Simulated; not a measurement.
# Ce2Ni2Si4, PBE: a self-consistent calculation at fixed positions

Program: an electronic-structure code (development build), plane waves with its own PAW datasets. The cell is a known structure type with other elements put in, then strained and with its atoms displaced. It was generated, and needn't be a real material.

## Input

Lengths are in Å, energies in eV and positions fractional. Keys for the starting density, mixing and convergence are left out.

```yaml
crystal:
  lattice:
    - [4.243784, 0.028254, 8.8e-05]
    - [2.066814, -8.33407, 0.05919]
    - [-8.7e-05, 0.029987, -4.204986]
  atoms:
    - { symbol: Ce, position: [0.174138, 0.762813, 0.77873] }
    - { symbol: Ce, position: [0.864439, 0.235191, 0.309544] }
    - { symbol: Ni, position: [0.281225, 0.415484, 0.665278] }
    - { symbol: Ni, position: [0.733267, 0.620928, 0.266614] }
    - { symbol: Si, position: [0.805901, 0.502229, 0.813659] }
    - { symbol: Si, position: [0.212182, 0.50887, 0.259153] }
    - { symbol: Si, position: [0.441758, 0.063268, 0.761437] }
    - { symbol: Si, position: [0.559423, 0.924635, 0.248849] }
kpoints:
  mp_grid: { grid: [4, 2, 4], shift: [0.0, 0.0, 0.5] }
magnetization:
  spin_polarized: false
scf:
  occupations: { method: fermi_dirac }
  lower_state_search: "off"
hamiltonian:
  pseudopotentials: { kind: paw }
  xc: pbe
basis:
  ecutwfc: 420
```

## Result

- Free energy: -27377.1909 eV per cell, -3422.1489 eV per atom (its zero depends on the PAW datasets)
- Energy extrapolated to zero smearing: -27377.0036 eV per cell
- Valence electrons: 76
- k-points at the start of the run: 16
- Spin: not polarised

Electrons near each atom are the smooth valence density's integral over a sphere (radii in Å: Ce 1.40, Ni 1.38, Si 1.40). The spheres may overlap, only waves up to 11 Å⁻¹ are summed, and the values aren't ionic charges.

| Atom | Electrons |
|---|---|
| Ce 1 | 9.36 |
| Ce 2 | 9.31 |
| Ni 3 | 18.36 |
| Ni 4 | 18.20 |
| Si 5 | 4.00 |
| Si 6 | 4.54 |
| Si 7 | 3.28 |
| Si 8 | 3.35 |

Long-wave Fourier components of the smooth valence density, as its integral over the cell times exp(-iG·r), in electrons:

| h k l | d, Å | Re | Im |
|---|---|---|---|
| 0 1 0 | 8.347 | -26.3 | 3.66 |
| 0 0 1 | 4.205 | -9.94 | -1.84 |
| 0 2 0 | 4.173 | 1.32 | -2.20 |
| 1 0 0 | 4.126 | 0.58 | -0.84 |
| 1 1 0 | 4.100 | -7.61 | 0.91 |
| 0 1 -1 | 3.777 | 0.74 | 6.39 |
| 0 1 1 | 3.734 | 13.6 | 6.02 |
| 1 -1 0 | 3.396 | 9.02 | 2.62 |
| 1 2 0 | 3.353 | 19.0 | -6.86 |
| 0 2 -1 | 2.983 | 21.3 | -9.14 |
| 1 0 1 | 2.950 | 31.3 | 2.44 |
| 0 2 1 | 2.941 | -25.7 | 0.48 |
| 1 1 -1 | 2.941 | 26.1 | -9.53 |
| 1 0 -1 | 2.940 | -29.6 | 5.42 |

This state isn't known to be the ground state.
